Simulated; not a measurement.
# PLiS4Zn, PBE: a self-consistent calculation at fixed positions

Program: an electronic-structure code (development build), plane waves with its own PAW datasets. The cell is strained, with displaced atoms. It was generated, and needn't be a real material.

## Input

Lengths are in Å, energies in eV and positions fractional. Keys for the starting density, mixing and convergence are left out.

```yaml
crystal:
  lattice:
    - [-0.080125, 5.763476, -0.031095]
    - [5.725536, -0.080125, 0.016875]
    - [2.809598, 2.865829, -4.336521]
  atoms:
    - { symbol: P, position: [0.7533, 0.240452, 0.483609] }
    - { symbol: Li, position: [0.508405, 0.507127, 0.984604] }
    - { symbol: S, position: [0.412939, 0.928328, 0.728885] }
    - { symbol: S, position: [0.076208, 0.142927, 0.273787] }
    - { symbol: S, position: [0.842672, 0.344021, 0.731852] }
    - { symbol: S, position: [0.631775, 0.583101, 0.283737] }
    - { symbol: Zn, position: [0.00399, 0.001532, 0.998212] }
kpoints:
  mp_grid: { grid: [4, 4, 4], shift: [0.5, 0.5, 0.5] }
magnetization:
  spin_polarized: false
scf:
  occupations: { method: fermi_dirac }
  lower_state_search: "off"
hamiltonian:
  pseudopotentials: { kind: paw }
  xc: pbe
basis:
  ecutwfc: 420
```

## Result

- Free energy: -7891.8963 eV per cell, -1127.4138 eV per atom (its zero depends on the PAW datasets)
- Energy extrapolated to zero smearing: -7891.8963 eV per cell
- Valence electrons: 44
- k-points at the start of the run: 32
- Spin: not polarised

Electrons near each atom are the smooth valence density's integral over a sphere (radii in Å: P 1.39, Li 1.40, S 1.32, Zn 1.40). The spheres may overlap, only waves up to 11 Å⁻¹ are summed, and the values aren't ionic charges.

| Atom | Electrons |
|---|---|
| P 1 | 5.80 |
| Li 2 | 2.96 |
| S 3 | 5.63 |
| S 4 | 5.61 |
| S 5 | 5.48 |
| S 6 | 5.43 |
| Zn 7 | 11.40 |

Long-wave Fourier components of the smooth valence density, as the integral over the cell of the density times exp(-iG·r), in electrons:

| h k l | d, Å | Re | Im |
|---|---|---|---|
| 1 0 1 | 4.821 | 8.11 | -6.12 |
| 0 1 0 | 4.787 | 8.39 | -6.09 |
| 1 0 0 | 4.773 | 7.43 | 5.61 |
| 0 1 1 | 4.762 | 7.95 | 5.67 |
| 0 0 1 | 4.329 | 6.63 | 0.16 |
| 1 -1 0 | 4.118 | 8.60 | 0.06 |
| 1 1 1 | 4.005 | 8.28 | -0.56 |
| 1 -1 1 | 3.002 | 12.3 | -9.88 |
| 1 -1 -1 | 2.966 | 11.0 | 9.19 |
| 1 1 2 | 2.945 | 11.7 | 9.94 |
| 1 1 0 | 2.935 | 12.3 | -9.75 |
| 2 0 1 | 2.881 | 2.58 | -1.02 |
| 0 2 1 | 2.862 | 2.71 | 0.50 |
| 1 0 2 | 2.592 | 5.66 | -0.15 |

This state isn't known to be the ground state.
